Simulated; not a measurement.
# Ge2Ca2Au2, r2SCAN0: a self-consistent calculation at fixed positions

Program: an electronic-structure code (development build), plane waves with its own PAW datasets. The cell is a known structure type with other elements put in, at an estimated volume. It was generated, and needn't be a real material.

## Input

Lengths are in Å, energies in eV and positions fractional. Keys for the starting density, mixing and convergence are left out.

```yaml
crystal:
  lattice:
    - [4.465045, 0.0, 0.0]
    - [-2.232522, 3.866846, 0.0]
    - [0.0, 0.0, 7.256067]
  atoms:
    - { symbol: Ge, position: [0.3333, 0.6667, 0.2886] }
    - { symbol: Ge, position: [0.6666, 0.3333, 0.7886] }
    - { symbol: Ca, position: [0.0, 0.0, 0.9941] }
    - { symbol: Ca, position: [0.0, 0.0, 0.4941] }
    - { symbol: Au, position: [0.3333, 0.6667, 0.7] }
    - { symbol: Au, position: [0.6666, 0.3333, 0.2] }
kpoints:
  mp_grid: { grid: [3, 3, 2], shift: [0, 0, 0] }
magnetization:
  spin_polarized: false
scf:
  occupations: { method: fermi_dirac }
hamiltonian:
  pseudopotentials: { kind: paw }
  xc: r2scan0
basis:
  ecutwfc: 500
```

## Result

The hybrid ran on the mesh above. Its free energy and density were then corrected to a 5×5×3 mesh, by adding the change that an r2SCAN run showed between the two meshes.

- Free energy: -38571.8259 eV per cell, -6428.6377 eV per atom (its zero depends on the PAW datasets)
- Valence electrons: 86
- k-points at the start of the run: 8
- Spin: not polarised

Electrons near each atom are the smooth valence density's integral over a sphere (radii in Å: Ge 1.40, Ca 1.40, Au 1.40). The spheres may overlap, only waves up to 11 Å⁻¹ are summed, and the values aren't ionic charges.

| Atom | Electrons |
|---|---|
| Ge 1 | 12.97 |
| Ge 2 | 12.97 |
| Ca 3 | 8.47 |
| Ca 4 | 8.47 |
| Au 5 | 18.03 |
| Au 6 | 18.03 |

Long-wave Fourier components of the smooth valence density, as the integral over the cell of the density times exp(-iG·r), in electrons:

| h k l | d, Å | Re | Im |
|---|---|---|---|
| 0 1 0 | 3.867 | -11.6 | 0.00 |
| 1 -1 0 | 3.867 | -11.7 | -0.01 |
| 1 0 0 | 3.867 | -11.7 | -0.01 |
| 0 0 2 | 3.628 | -28.0 | -5.06 |
| 0 1 1 | 3.413 | -4.02 | -11.3 |
| 0 1 -1 | 3.413 | 4.02 | -11.3 |
| 1 -1 1 | 3.413 | -4.02 | -11.3 |
| 1 -1 -1 | 3.413 | 4.03 | -11.3 |
| 1 0 1 | 3.413 | 4.02 | 11.3 |
| 1 0 -1 | 3.413 | -4.03 | 11.3 |
| 0 1 2 | 2.646 | 26.2 | 2.62 |
| 0 1 -2 | 2.646 | 26.2 | -2.62 |
| 1 0 2 | 2.646 | 26.2 | 2.62 |
| 1 0 -2 | 2.646 | 26.2 | -2.62 |

This state isn't known to be the ground state.
